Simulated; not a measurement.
# NiZnLiO2, a composed functional: a self-consistent calculation at fixed positions

Program: an electronic-structure code (development build), plane waves with its own PAW datasets. The cell is a crystal's, with a point defect. It was generated, and needn't be a real material.

## Input

Lengths are in Å, energies in eV and positions fractional. Keys for the starting density, mixing and convergence are left out.

```yaml
crystal:
  lattice:
    - [-0.009817, 2.935852, -0.011509]
    - [3.898744, -0.013222, -0.043568]
    - [1.996994, 1.480005, -4.665894]
  atoms:
    - { symbol: Ni, position: [0.017317, 0.511656, 0.007679], spin: 2.0 }
    - { symbol: Zn, position: [0.314275, 0.808833, 0.400881] }
    - { symbol: Li, position: [0.686, 0.160572, 0.612389] }
    - { symbol: O, position: [0.358893, 0.379683, 0.280872] }
    - { symbol: O, position: [0.643016, 0.618689, 0.695655] }
kpoints:
  mp_grid: { grid: [4, 3, 2], shift: [0, 0, 0] }
magnetization:
  spin_polarized: true
scf:
  occupations: { method: fermi_dirac }
hamiltonian:
  pseudopotentials: { kind: paw }
  xc:
    exchange: pbe
    correlation: pbe
    exx: { coeff: 0.125, omega: 0.154 }
basis:
  ecutwfc: 420
```

## Result

The hybrid ran on the mesh above. Its free energy and density were then corrected to a 6×5×4 mesh, by adding the change that a PBE run showed between the two meshes.

- Free energy: -10497.5726 eV per cell, -2099.5145 eV per atom (its zero depends on the PAW datasets)
- Valence electrons: 45
- k-points at the start of the run: 14
- Spin: collinear
- Total spin moment of the cell: about 1.0 μB

Electrons near each atom are the smooth valence density's integral over a sphere (radii in Å: Ni 1.38, Zn 1.40, Li 1.40, O 0.95). The spheres may overlap, only waves up to 11 Å⁻¹ are summed, and the values aren't ionic charges. The spin moments are the program's own, from other spheres that don't overlap.

| Atom | Electrons | Spin moment, μB |
|---|---|---|
| Ni 1 | 17.92 | 0.97 |
| Zn 2 | 11.73 | 0.00 |
| Li 3 | 3.47 | 0.00 |
| O 4 | 5.76 | 0.06 |
| O 5 | 5.74 | 0.03 |

Long-wave Fourier components of the smooth valence density, as its integral over the cell times exp(-iG·r), in electrons:

| h k l | d, Å | Re | Im |
|---|---|---|---|
| 0 0 1 | 4.637 | 3.00 | -5.31 |
| 0 1 1 | 3.623 | -16.6 | -5.45 |
| 0 1 0 | 3.565 | -17.4 | 7.81 |
| 1 0 1 | 2.805 | 5.74 | 3.72 |
| 1 0 0 | 2.792 | 3.85 | -7.13 |
| 0 1 2 | 2.449 | -11.6 | 6.88 |
| 0 1 -1 | 2.396 | -13.3 | -3.65 |
| 1 -1 0 | 2.353 | -13.5 | 0.84 |
| 1 1 1 | 2.337 | -13.1 | 3.91 |
| 0 0 2 | 2.319 | 8.23 | 3.14 |
| 1 0 2 | 2.138 | 23.5 | -5.15 |
| 1 0 -1 | 2.120 | 24.3 | 1.69 |
| 1 -1 -1 | 2.104 | -6.93 | -3.23 |
| 1 1 2 | 2.104 | -6.05 | 5.00 |

This state isn't known to be the ground state.
